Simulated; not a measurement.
# YS2, a composed functional: a self-consistent calculation at fixed positions

Program: an electronic-structure code (development build), plane waves with its own PAW datasets. The cell is a crystal's, with a point defect. It was generated, and needn't be a real material.

## Input

Lengths are in Å, energies in eV and positions fractional. Keys for the starting density, mixing and convergence are left out.

```yaml
crystal:
  lattice:
    - [-2.756166, 3.1e-05, 2.744885]
    - [2.701016, 0.034505, 2.689735]
    - [0.034473, 5.581779, 0.034536]
  atoms:
    - { symbol: "Y", position: [0.040704, 0.922842, 0.46463] }
    - { symbol: S, position: [0.936275, 0.020512, 0.98469] }
    - { symbol: S, position: [0.492478, 0.471894, 0.435741] }
kpoints:
  mp_grid: { grid: [5, 5, 3], shift: [0.0, 0.5, 0.0] }
magnetization:
  spin_polarized: false
scf:
  occupations: { method: gaussian, width: 0.2365 }
  lower_state_search: "off"
hamiltonian:
  pseudopotentials: { kind: paw }
  xc: { exchange: { pbe: 0.36, slater: 0.64 }, correlation: vwn5 }
basis:
  ecutwfc: 420
```

## Result

- Free energy: -5577.2923 eV per cell, -1859.0974 eV per atom (its zero depends on the PAW datasets)
- Energy extrapolated to zero smearing: -5577.2429 eV per cell
- Valence electrons: 23
- k-points at the start of the run: 38
- Spin: not polarised

Electrons near each atom are the smooth valence density's integral over a sphere (radii in Å: Y 1.40, S 1.32). The spheres may overlap, only waves up to 11 Å⁻¹ are summed, and the values aren't ionic charges.

| Atom | Electrons |
|---|---|
| Y 1 | 8.87 |
| S 2 | 5.02 |
| S 3 | 5.43 |

Long-wave Fourier components of the smooth valence density, as the integral over the cell of the density times exp(-iG·r), in electrons:

| h k l | d, Å | Re | Im |
|---|---|---|---|
| 0 0 1 | 5.581 | -7.74 | -3.27 |
| 1 0 0 | 3.890 | 6.02 | -0.48 |
| 0 1 0 | 3.811 | 5.71 | 1.98 |
| 1 0 1 | 3.191 | -0.42 | 2.81 |
| 1 0 -1 | 3.191 | 0.55 | 2.46 |
| 0 1 1 | 3.174 | 1.10 | -2.15 |
| 0 1 -1 | 3.122 | 0.19 | -2.66 |
| 0 0 2 | 2.791 | 8.16 | 4.20 |
| 1 -1 0 | 2.728 | 7.60 | -2.28 |
| 1 1 0 | 2.717 | 8.84 | 2.15 |
| 1 -1 -1 | 2.463 | -2.34 | 4.86 |
| 1 1 1 | 2.455 | -3.52 | -2.19 |
| 1 -1 1 | 2.439 | -3.78 | 2.44 |
| 1 1 -1 | 2.431 | -4.09 | 0.55 |

This state isn't known to be the ground state.
